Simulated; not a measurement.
# Mo4S8Al, PBE: a self-consistent calculation at fixed positions

Program: an electronic-structure code (development build), plane waves with its own PAW datasets. The cell is strained, with displaced atoms. It was generated, and needn't be a real material.

## Input

Lengths are in Å, energies in eV and positions fractional. Keys for the starting density, mixing and convergence are left out.

```yaml
crystal:
  lattice:
    - [6.958695, 0.053501, -0.031984]
    - [3.486439, 5.802057, 0.033594]
    - [3.429079, 1.983682, 5.762832]
  atoms:
    - { symbol: Mo, position: [0.389728, 0.395758, 0.409386] }
    - { symbol: S, position: [0.621222, 0.6421, 0.630385] }
    - { symbol: S, position: [0.642201, 0.642856, 0.093099] }
    - { symbol: S, position: [0.088924, 0.640994, 0.645453] }
    - { symbol: S, position: [0.620595, 0.102697, 0.653349] }
    - { symbol: Al, position: [0.014795, 0.997367, 0.99177] }
    - { symbol: S, position: [0.168847, 0.132133, 0.601074] }
    - { symbol: S, position: [0.593893, 0.166036, 0.149277] }
    - { symbol: S, position: [0.138056, 0.609193, 0.152882] }
    - { symbol: S, position: [0.153643, 0.12467, 0.120761] }
    - { symbol: Mo, position: [0.420516, 0.393211, 0.816815] }
    - { symbol: Mo, position: [0.808537, 0.409388, 0.408242] }
    - { symbol: Mo, position: [0.389703, 0.825224, 0.403331] }
kpoints:
  mp_grid: { grid: [3, 4, 3], shift: [0.0, 0.0, 0.5] }
magnetization:
  spin_polarized: false
scf:
  occupations: { method: fermi_dirac }
  lower_state_search: "off"
hamiltonian:
  pseudopotentials: { kind: paw }
  xc: pbe
basis:
  ecutwfc: 420
```

## Result

- Free energy: -27587.3722 eV per cell, -2122.1056 eV per atom (its zero depends on the PAW datasets)
- Energy extrapolated to zero smearing: -27587.2693 eV per cell
- Valence electrons: 107
- k-points at the start of the run: 19
- Spin: not polarised

Electrons near each atom are the smooth valence density's integral over a sphere (radii in Å: Mo 1.40, S 1.32, Al 1.40). The spheres may overlap, only waves up to 11 Å⁻¹ are summed, and the values aren't ionic charges.

| Atom | Electrons |
|---|---|
| Mo 1 | 12.98 |
| S 2 | 5.86 |
| S 3 | 5.39 |
| S 4 | 5.43 |
| S 5 | 5.63 |
| Al 6 | 2.57 |
| S 7 | 5.57 |
| S 8 | 5.50 |
| S 9 | 5.53 |
| S 10 | 5.45 |
| Mo 11 | 12.97 |
| Mo 12 | 12.81 |
| Mo 13 | 12.89 |

Long-wave Fourier components of the smooth valence density, as its integral over the cell times exp(-iG·r), in electrons:

| h k l | d, Å | Re | Im |
|---|---|---|---|
| 0 0 1 | 5.761 | -22.4 | -8.22 |
| 1 0 0 | 5.648 | -23.8 | -11.0 |
| 1 1 1 | 5.647 | -17.5 | 11.8 |
| 0 1 0 | 5.454 | -20.6 | -9.65 |
| 1 1 0 | 4.930 | 8.34 | -0.48 |
| 1 0 1 | 4.850 | 8.01 | -0.60 |
| 0 1 1 | 4.833 | 10.4 | -0.68 |
| 1 0 -1 | 3.526 | 4.97 | 2.50 |
| 1 1 2 | 3.496 | 2.41 | -3.53 |
| 2 1 1 | 3.479 | 2.08 | -4.26 |
| 0 1 -1 | 3.436 | 3.17 | -0.21 |
| 1 2 1 | 3.382 | 1.93 | -3.45 |
| 1 -1 0 | 3.356 | 3.36 | -5.28 |
| 1 1 -1 | 2.999 | 8.48 | 9.52 |

This state isn't known to be the ground state.
